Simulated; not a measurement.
# SrBiYO6, PBE with spin-orbit coupling: a self-consistent calculation at fixed positions

Program: an electronic-structure code (development build), plane waves with its own PAW datasets. The cell is a crystal's, with a point defect. It was generated, and needn't be a real material.

## Input

Lengths are in Å, energies in eV and positions fractional. Keys for the starting density, mixing and convergence are left out.

```yaml
crystal:
  lattice:
    - [0.088686, 3.997238, 4.230953]
    - [4.090306, -0.108342, 4.427981]
    - [3.999259, 4.103219, -0.017295]
  atoms:
    - { symbol: Sr, position: [0.745148, 0.749213, 0.757975] }
    - { symbol: Bi, position: [0.98992, 0.014825, 0.99426] }
    - { symbol: "Y", position: [0.493347, 0.506271, 0.508656] }
    - { symbol: O, position: [0.749863, 0.238253, 0.257496] }
    - { symbol: O, position: [0.243872, 0.756446, 0.245694] }
    - { symbol: O, position: [0.257661, 0.759973, 0.743131] }
    - { symbol: O, position: [0.744587, 0.251671, 0.764581] }
    - { symbol: O, position: [0.238672, 0.256528, 0.759832] }
    - { symbol: O, position: [0.752864, 0.761545, 0.249864] }
kpoints:
  mp_grid: { grid: [4, 4, 4], shift: [0.5, 0.5, 0.0] }
magnetization:
  noncollinear: true
  spin_orbit: true
scf:
  occupations: { method: fermi_dirac }
hamiltonian:
  pseudopotentials: { kind: paw_fr }
  xc: pbe
total_charge: -2
basis:
  ecutwfc: 420
```

## Result

- Free energy: -23222.8817 eV per cell, -2580.3202 eV per atom (its zero depends on the PAW datasets)
- Energy extrapolated to zero smearing: -23222.8817 eV per cell
- Valence electrons: 74
- k-points at the start of the run: 32
- Spin: spinor wavefunctions, with every site's spin moment under 0.01 μB

Electrons near each atom are the smooth valence density's integral over a sphere (radii in Å: Sr 1.40, Bi 1.40, Y 1.40, O 0.95). The spheres may overlap, only waves up to 11 Å⁻¹ are summed, and the values aren't ionic charges.

| Atom | Electrons |
|---|---|
| Sr 1 | 8.03 |
| Bi 2 | 13.68 |
| Y 3 | 9.77 |
| O 4 | 5.82 |
| O 5 | 5.75 |
| O 6 | 5.83 |
| O 7 | 5.82 |
| O 8 | 5.71 |
| O 9 | 5.70 |

Long-wave Fourier components of the smooth valence density, as its integral over the cell times exp(-iG·r), in electrons:

| h k l | d, Å | Re | Im |
|---|---|---|---|
| 0 1 0 | 4.927 | 4.27 | 6.23 |
| 0 0 1 | 4.788 | 4.06 | 7.54 |
| 1 1 1 | 4.768 | 4.48 | -6.40 |
| 1 0 0 | 4.635 | 3.18 | 7.05 |
| 1 1 0 | 4.331 | 22.0 | -0.28 |
| 1 0 1 | 4.101 | 21.5 | 0.67 |
| 0 1 1 | 3.998 | 21.2 | -2.50 |
| 0 1 -1 | 3.056 | 8.64 | -0.42 |
| 1 2 1 | 3.003 | 8.58 | -0.42 |
| 2 1 1 | 2.905 | 8.12 | 0.32 |
| 1 0 -1 | 2.876 | 7.99 | 1.32 |
| 1 1 2 | 2.864 | 7.89 | -0.63 |
| 1 -1 0 | 2.861 | 7.78 | 2.13 |
| 1 2 0 | 2.649 | 3.25 | -4.63 |

This state isn't known to be the ground state.
